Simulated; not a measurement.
# PF, a composed functional: a self-consistent calculation at fixed positions

Program: an electronic-structure code (development build), plane waves with its own PAW datasets. The system is an isolated atom, molecule or cluster in a periodic box.

## Input

Lengths are in Å, energies in eV and positions fractional. Keys for the starting density, mixing and convergence are left out.

```yaml
crystal:
  lattice:
    - [8.465458, 0.0, 0.0]
    - [0.0, 7.943278, 0.0]
    - [0.0, 0.0, 9.146729]
  atoms:
    - { symbol: P, position: [0.509293449, 0.477835001, 0.585238359], spin: 2.0 }
    - { symbol: F, position: [0.490706551, 0.522164999, 0.414761641] }
kpoints:
  mp_grid: { grid: [1, 1, 1], shift: [0, 0, 0] }
magnetization:
  spin_polarized: true
scf:
  occupations: { method: fermi_dirac }
hamiltonian:
  pseudopotentials: { kind: paw }
  xc:
    exchange: hjs_pbesol
    correlation: pbesol
    exx: { coeff: 0.252, omega: 0.294 }
basis:
  ecutwfc: 420
```

## Result

- Free energy: -1545.2658 eV per cell, -772.6329 eV per atom (its zero depends on the PAW datasets)
- Valence electrons: 12
- k-points at the start of the run: 1
- Spin: collinear
- Total spin moment of the cell: about 2.0 μB

Electrons near each atom are the smooth valence density's integral over a sphere (radii in Å: P 1.39, F 0.96). The spheres may overlap, only waves up to 11 Å⁻¹ are summed, and the values aren't ionic charges. The spin moments are the program's own, from other spheres that don't overlap.

| Atom | Electrons | Spin moment, μB |
|---|---|---|
| P 1 | 4.97 | 0.29 |
| F 2 | 6.79 | 0.13 |

Long-wave Fourier components of the smooth valence density, as its integral over the cell times exp(-iG·r), in electrons:

| h k l | d, Å | Re | Im |
|---|---|---|---|
| 0 0 1 | 9.147 | -9.64 | -1.28 |
| 1 0 0 | 8.466 | -11.1 | -0.15 |
| 0 1 0 | 7.943 | -10.9 | 0.37 |
| 1 0 1 | 6.213 | 8.62 | 1.60 |
| 1 0 -1 | 6.213 | 9.25 | -1.32 |
| 0 1 1 | 5.997 | 9.51 | 1.13 |
| 0 1 -1 | 5.997 | 8.03 | -1.79 |
| 1 1 0 | 5.793 | 10.2 | -0.24 |
| 1 -1 0 | 5.793 | 10.0 | 0.59 |
| 1 1 1 | 4.894 | -8.62 | -1.40 |
| 1 1 -1 | 4.894 | -7.83 | 1.83 |
| 1 -1 1 | 4.894 | -7.12 | -2.09 |
| 1 -1 -1 | 4.894 | -9.05 | 1.06 |
| 0 0 2 | 4.573 | 4.37 | 2.76 |

This state isn't known to be the ground state.
